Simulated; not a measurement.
# O4Cu2Sr2, PBE +U: a self-consistent calculation at fixed positions

Program: an electronic-structure code (development build), plane waves with its own PAW datasets. The cell matches entry 1525982 of the Crystallography Open Database, at 1.024 times its volume per atom.

## Input

Lengths are in Å, energies in eV and positions fractional. Keys for the starting density, mixing and convergence are left out.

```yaml
crystal:
  lattice:
    - [1.79989416, 8.22297673, 0.0]
    - [1.79989416, -8.22297673, 0.0]
    - [0.0, 0.0, -3.91421553]
  atoms:
    - { symbol: O, position: [0.942, 0.058, 0.75], spin: 0.0 }
    - { symbol: O, position: [0.058, 0.942, 0.25], spin: 0.0 }
    - { symbol: O, position: [0.181, 0.819, 0.75], spin: 0.0 }
    - { symbol: O, position: [0.819, 0.181, 0.25], spin: 0.0 }
    - { symbol: Cu, position: [0.062, 0.938, 0.75], spin: 1.0 }
    - { symbol: Cu, position: [0.938, 0.062, 0.25], spin: 1.0 }
    - { symbol: Sr, position: [0.32, 0.68, 0.75], spin: 0.0 }
    - { symbol: Sr, position: [0.68, 0.32, 0.25], spin: 0.0 }
kpoints:
  mp_grid: { grid: [5, 5, 5], shift: [0.5, 0.5, 0.5] }
magnetization:
  spin_polarized: true
scf:
  occupations: { method: fermi_dirac }
hamiltonian:
  pseudopotentials: { kind: paw }
  xc: pbe
  hubbard:
    projectors: all-electron-ortho-atomic
    sites: [{ species: Cu, l: d, u_eff: 2.19 }]
basis:
  ecutwfc: 420
```

## Result

- Free energy: -22610.9290 eV per cell, -2826.3661 eV per atom (its zero depends on the PAW datasets)
- Energy extrapolated to zero smearing: -22610.8993 eV per cell
- Valence electrons: 82
- k-points at the start of the run: 27
- Spin: collinear
- Total spin moment of the cell: about 0.2 μB

Electrons near each atom are the smooth valence density's integral over a sphere (radii in Å: O 0.95, Cu 1.40, Sr 1.40). The spheres may overlap, only waves up to 11 Å⁻¹ are summed, and the values aren't ionic charges. The spin moments are the program's own, from other spheres that don't overlap.

| Atom | Electrons | Spin moment, μB |
|---|---|---|
| O 1 | 5.62 | 0.03 |
| O 2 | 5.62 | 0.03 |
| O 3 | 5.66 | 0.01 |
| O 4 | 5.66 | 0.01 |
| Cu 5 | 19.04 | 0.09 |
| Cu 6 | 19.04 | 0.09 |
| Sr 7 | 8.17 | 0.00 |
| Sr 8 | 8.17 | 0.00 |

Long-wave Fourier components of the smooth valence density, as its integral over the cell times exp(-iG·r), in electrons:

| h k l | d, Å | Re | Im |
|---|---|---|---|
| 1 -1 0 | 8.223 | 15.9 | 0.00 |
| 2 -2 0 | 4.112 | -2.50 | 0.00 |
| 1 -1 1 | 3.534 | 14.1 | 0.00 |
| 1 -1 -1 | 3.534 | -14.1 | 0.00 |
| 0 1 0 | 3.517 | 37.1 | 0.00 |
| 1 0 0 | 3.517 | 37.1 | 0.00 |
| 1 -2 0 | 3.009 | 15.7 | 0.00 |
| 2 -1 0 | 3.009 | 15.7 | 0.00 |
| 2 -2 1 | 2.835 | 19.5 | 0.00 |
| 2 -2 -1 | 2.835 | -19.5 | 0.00 |
| 3 -3 0 | 2.741 | -9.53 | 0.00 |
| 0 1 1 | 2.616 | -22.0 | 0.00 |
| 0 1 -1 | 2.616 | 22.0 | 0.00 |
| 1 0 1 | 2.616 | 22.0 | 0.00 |

This state isn't known to be the ground state.
